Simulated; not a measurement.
# Cs3Cl9Mn3, a composed functional +U: a self-consistent calculation at fixed positions

Program: an electronic-structure code (development build), plane waves with its own PAW datasets. The cell is a slab in vacuum. It was generated, and needn't be a real material.

## Input

Lengths are in Å, energies in eV and positions fractional. Keys for the starting density, mixing and convergence are left out.

```yaml
crystal:
  lattice:
    - [10.164739, 0.0, 0.0]
    - [0.023536, -7.348334, 0.0]
    - [0.0, 0.0, 18.802665]
  atoms:
    - { symbol: Cs, position: [0.841709, 0.580113, 0.21168] }
    - { symbol: Cs, position: [0.497312, 0.082422, 0.186213] }
    - { symbol: Cl, position: [0.723269, 0.3451, 0.042084] }
    - { symbol: Cl, position: [0.716714, 0.813454, 0.056858] }
    - { symbol: Cl, position: [0.867998, 0.088738, 0.226796] }
    - { symbol: Cl, position: [0.346294, 0.787388, 0.026238] }
    - { symbol: Cl, position: [0.471988, 0.582628, 0.171501] }
    - { symbol: Cl, position: [0.345194, 0.317261, 0.027638] }
    - { symbol: Cs, position: [0.038739, 0.051579, 0.036908] }
    - { symbol: Mn, position: [0.263289, 0.568279, 0.114931] }
    - { symbol: Mn, position: [0.099232, 0.079265, 0.272277] }
    - { symbol: Mn, position: [0.540256, 0.553237, 0.032159] }
    - { symbol: Cl, position: [0.165203, 0.812463, 0.205808] }
    - { symbol: Cl, position: [0.036921, 0.578309, 0.044057] }
    - { symbol: Cl, position: [0.160072, 0.339399, 0.196553] }
kpoints:
  mp_grid: { grid: [2, 3, 1], shift: [0.0, 0.5, 0.0] }
magnetization:
  spin_polarized: false
scf:
  occupations: { method: fermi_dirac, width: 0.1267 }
  lower_state_search: "off"
hamiltonian:
  pseudopotentials: { kind: paw }
  xc: { exchange: pbe, correlation: lyp }
  hubbard:
    projectors: all-electron-ortho-atomic
    sites: [{ species: Mn, l: d, u: 4.36, j: 0.45 }]
basis:
  ecutwfc: 420
```

## Result

- Free energy: -38429.5188 eV per cell, -2561.9679 eV per atom (its zero depends on the PAW datasets)
- Energy extrapolated to zero smearing: -38429.3104 eV per cell
- Valence electrons: 135
- k-points at the start of the run: 4
- Spin: not polarised

Electrons near each atom are the smooth valence density's integral over a sphere (radii in Å: Cs 1.40, Cl 1.28, Mn 1.40). The spheres may overlap, only waves up to 11 Å⁻¹ are summed, and the values aren't ionic charges.

| Atom | Electrons |
|---|---|
| Cs 1 | 6.65 |
| Cs 2 | 6.64 |
| Cl 3 | 6.13 |
| Cl 4 | 6.12 |
| Cl 5 | 6.17 |
| Cl 6 | 6.17 |
| Cl 7 | 6.21 |
| Cl 8 | 6.15 |
| Cs 9 | 6.65 |
| Mn 10 | 13.94 |
| Mn 11 | 13.96 |
| Mn 12 | 13.78 |
| Cl 13 | 6.20 |
| Cl 14 | 6.13 |
| Cl 15 | 6.21 |

Eigenvalues of the Hubbard occupation matrices (for one spin):

- Mn 10 3d: 0.14 0.21 0.39 0.99 0.99
- Mn 11 3d: 0.05 0.06 0.85 0.97 0.98
- Mn 12 3d: 0.06 0.19 0.51 0.99 1.00

Long-wave Fourier components of the smooth valence density, as its integral over the cell times exp(-iG·r), in electrons:

| h k l | d, Å | Re | Im |
|---|---|---|---|
| 0 0 1 | 18.803 | 79.5 | -80.2 |
| 1 0 0 | 10.165 | 2.13 | -21.4 |
| 0 0 2 | 9.401 | 3.94 | -59.1 |
| 1 0 1 | 8.942 | -30.6 | -20.9 |
| 1 0 -1 | 8.942 | 1.80 | 2.40 |
| 0 1 0 | 7.348 | -15.5 | 5.59 |
| 1 0 2 | 6.902 | -35.5 | 16.7 |
| 1 0 -2 | 6.902 | -14.1 | -3.76 |
| 0 1 1 | 6.844 | -26.7 | 11.1 |
| 0 1 -1 | 6.844 | -25.2 | 11.5 |
| 0 0 3 | 6.268 | 7.02 | -9.91 |
| 1 1 0 | 5.964 | 24.6 | -7.27 |
| 1 -1 0 | 5.946 | 21.9 | 12.0 |
| 0 1 2 | 5.790 | -14.6 | 34.5 |

This state isn't known to be the ground state.
